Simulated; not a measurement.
# Ni2F4, r2SCAN: a self-consistent calculation at fixed positions

Program: an electronic-structure code (development build), plane waves with its own PAW datasets. The cell is a known structure type with other elements put in, at an estimated volume. It was generated, and needn't be a real material.

## Input

Lengths are in Å, energies in eV and positions fractional. Keys for the starting density, mixing and convergence are left out.

```yaml
crystal:
  lattice:
    - [4.77374408, 0.0, 0.0]
    - [0.0, 4.77374408, 0.0]
    - [0.0, 0.0, 3.13802867]
  atoms:
    - { symbol: Ni, position: [0.0, 0.0, 0.0], spin: 2.0 }
    - { symbol: Ni, position: [0.5, 0.5, 0.5], spin: -2.0 }
    - { symbol: F, position: [0.304, 0.304, 0.0] }
    - { symbol: F, position: [0.696, 0.696, 0.0] }
    - { symbol: F, position: [0.804, 0.196, 0.5] }
    - { symbol: F, position: [0.196, 0.804, 0.5] }
kpoints:
  mp_grid: { grid: [4, 4, 6], shift: [0.5, 0.5, 0.0] }
magnetization:
  spin_polarized: true
scf:
  occupations: { method: fermi_dirac }
hamiltonian:
  pseudopotentials: { kind: paw }
  xc: r2scan
basis:
  ecutwfc: 500
```

## Result

- Free energy: -14931.3892 eV per cell, -2488.5649 eV per atom (its zero depends on the PAW datasets)
- Energy extrapolated to zero smearing: -14931.3892 eV per cell
- Valence electrons: 64
- k-points at the start of the run: 24
- Spin: collinear
- Total spin moment of the cell: about 0.0 μB

Electrons near each atom are the smooth valence density's integral over a sphere (radii in Å: Ni 1.38, F 0.96). The spheres may overlap, only waves up to 11 Å⁻¹ are summed, and the values aren't ionic charges. The spin moments are the program's own, from other spheres that don't overlap.

| Atom | Electrons | Spin moment, μB |
|---|---|---|
| Ni 1 | 17.33 | 1.73 |
| Ni 2 | 17.33 | -1.73 |
| F 3 | 6.76 | -0.03 |
| F 4 | 6.76 | -0.03 |
| F 5 | 6.76 | 0.03 |
| F 6 | 6.76 | 0.03 |

Long-wave Fourier components of the smooth valence density, as its integral over the cell times exp(-iG·r), in electrons:

| h k l | d, Å | Re | Im |
|---|---|---|---|
| 1 1 0 | 3.376 | 30.6 | 0.00 |
| 1 -1 0 | 3.376 | 30.6 | 0.00 |
| 0 1 1 | 2.622 | 18.3 | 0.00 |
| 0 1 -1 | 2.622 | 18.3 | 0.00 |
| 1 0 1 | 2.622 | 18.3 | 0.00 |
| 1 0 -1 | 2.622 | 18.3 | 0.00 |
| 0 2 0 | 2.387 | 9.16 | 0.00 |
| 2 0 0 | 2.387 | 9.16 | 0.00 |
| 1 1 1 | 2.298 | -16.3 | 0.00 |
| 1 1 -1 | 2.298 | -16.3 | 0.00 |
| 1 -1 1 | 2.298 | 16.3 | 0.00 |
| 1 -1 -1 | 2.298 | 16.3 | 0.00 |
| 1 2 0 | 2.135 | 10.1 | 0.00 |
| 1 -2 0 | 2.135 | -10.1 | 0.00 |

This state isn't known to be the ground state.
